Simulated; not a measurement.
# Zr2SeN2, r2SCAN: a self-consistent calculation at fixed positions

Program: an electronic-structure code (development build), plane waves with its own PAW datasets. The cell is a known structure type with other elements put in, at an estimated volume. It was generated, and needn't be a real material.

## Input

Lengths are in Å, energies in eV and positions fractional. Keys for the starting density, mixing and convergence are left out.

```yaml
crystal:
  lattice:
    - [1.868186, 3.235792, 0.0]
    - [-1.868186, 3.235792, 0.0]
    - [0.0, 0.0, 6.645664]
  atoms:
    - { symbol: Zr, position: [0.6667, 0.6666, 0.2793] }
    - { symbol: Zr, position: [0.3333, 0.3334, 0.7207] }
    - { symbol: Se, position: [0.0, 0.0, 0.0] }
    - { symbol: "N", position: [0.6667, 0.6666, 0.6287] }
    - { symbol: "N", position: [0.3333, 0.3334, 0.3713] }
kpoints:
  mp_grid: { grid: [6, 6, 3], shift: [0.0, 0.0, 0.0] }
magnetization:
  spin_polarized: false
scf:
  occupations: { method: gaussian, width: 0.0522 }
  lower_state_search: "off"
hamiltonian:
  pseudopotentials: { kind: paw }
  xc: r2scan
basis:
  ecutwfc: 500
```

## Result

- Free energy: -14646.3129 eV per cell, -2929.2626 eV per atom (its zero depends on the PAW datasets)
- Energy extrapolated to zero smearing: -14646.3129 eV per cell
- Valence electrons: 50
- k-points at the start of the run: 34
- Spin: not polarised

Electrons near each atom are the smooth valence density's integral over a sphere (radii in Å: Zr 1.40, Se 1.40, N 1.02). The spheres may overlap, only waves up to 11 Å⁻¹ are summed, and the values aren't ionic charges.

| Atom | Electrons |
|---|---|
| Zr 1 | 9.95 |
| Zr 2 | 9.95 |
| Se 3 | 15.34 |
| N 4 | 4.90 |
| N 5 | 4.90 |

Long-wave Fourier components of the smooth valence density, as its integral over the cell times exp(-iG·r), in electrons:

| h k l | d, Å | Re | Im |
|---|---|---|---|
| 0 0 1 | 6.646 | 4.43 | 0.00 |
| 0 0 2 | 3.323 | -0.85 | 0.00 |
| 0 1 0 | 3.236 | 1.36 | 0.00 |
| 1 0 0 | 3.236 | 1.37 | 0.00 |
| 1 1 0 | 3.236 | 1.37 | 0.00 |
| 0 1 1 | 2.909 | 19.4 | 0.00 |
| 0 1 -1 | 2.909 | 8.93 | 0.00 |
| 1 0 1 | 2.909 | 19.4 | 0.00 |
| 1 0 -1 | 2.909 | 8.93 | 0.00 |
| 1 1 1 | 2.909 | 8.93 | 0.00 |
| 1 1 -1 | 2.909 | 19.4 | 0.00 |
| 0 1 2 | 2.318 | 15.0 | 0.00 |
| 0 1 -2 | 2.318 | 11.0 | 0.00 |
| 1 0 2 | 2.318 | 15.0 | 0.00 |

This state isn't known to be the ground state.
